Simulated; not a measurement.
# Er2Sb2, PBE +U: a self-consistent calculation at fixed positions

Program: an electronic-structure code (development build), plane waves with its own PAW datasets. The cell matches entry 9008629 of the Crystallography Open Database, at 0.967 times its volume per atom.

## Input

Lengths are in Å, energies in eV and positions fractional. Keys for the starting density, mixing and convergence are left out.

```yaml
crystal:
  lattice:
    - [3.01857298, 3.01857298, 6.03714595]
    - [-3.01857298, 3.01857298, 0.0]
    - [3.01857298, 3.01857298, 0.0]
  atoms:
    - { symbol: Er, position: [0.0, 0.0, 0.0], spin: 3.0 }
    - { symbol: Er, position: [0.5, 0.5, 0.0], spin: 3.0 }
    - { symbol: Sb, position: [0.0, 0.5, 0.5] }
    - { symbol: Sb, position: [0.5, 0.0, 0.5] }
kpoints:
  mp_grid: { grid: [3, 4, 5], shift: [0.0, 0.5, 0.0] }
magnetization:
  spin_polarized: true
scf:
  occupations: { method: methfessel_paxton, width: 0.0109 }
hamiltonian:
  pseudopotentials: { kind: paw }
  xc: pbe
  hubbard:
    projectors: all-electron-ortho-atomic
    sites: [{ species: Er, l: f, u: 3.76, j: 0.77 }]
basis:
  ecutwfc: 420
```

## Result

- Free energy: -37148.4834 eV per cell, -9287.1209 eV per atom (its zero depends on the PAW datasets)
- Energy extrapolated to zero smearing: -37148.4834 eV per cell
- Valence electrons: 74
- k-points at the start of the run: 30 (the crystal's symmetry wasn't imposed)
- Spin: collinear
- Total spin moment of the cell: about 6.0 μB

Electrons near each atom are the smooth valence density's integral over a sphere (radii in Å: Er 1.40, Sb 1.40). The spheres may overlap, only waves up to 11 Å⁻¹ are summed, and the values aren't ionic charges. The spin moments are the program's own, from other spheres that don't overlap.

| Atom | Electrons | Spin moment, μB |
|---|---|---|
| Er 1 | 19.83 | 2.97 |
| Er 2 | 19.83 | 2.97 |
| Sb 3 | 13.36 | -0.01 |
| Sb 4 | 13.36 | -0.01 |

Long-wave Fourier components of the smooth valence density, as its integral over the cell times exp(-iG·r), in electrons:

| h k l | d, Å | Re | Im |
|---|---|---|---|
| 0 0 1 | 3.486 | 11.3 | 0.00 |
| 1 1 0 | 3.486 | 11.3 | 0.00 |
| 1 -1 0 | 3.486 | 11.3 | 0.00 |
| 2 0 1 | 3.486 | 11.3 | 0.00 |
| 1 1 1 | 3.019 | 46.7 | 0.00 |
| 1 -1 1 | 3.019 | 46.7 | 0.00 |
| 2 0 0 | 3.019 | 46.7 | 0.00 |
| 0 2 0 | 2.135 | 34.2 | 0.00 |
| 2 0 2 | 2.135 | 34.2 | 0.00 |
| 1 1 -1 | 2.135 | 34.2 | 0.00 |
| 1 -1 -1 | 2.135 | 34.2 | 0.00 |
| 3 1 1 | 2.135 | 34.2 | 0.00 |
| 3 -1 1 | 2.135 | 34.2 | 0.00 |
| 0 2 1 | 1.820 | 7.77 | 0.00 |

This state isn't known to be the ground state. An open f shell has many self-consistent states, and a run often ends in a higher one.
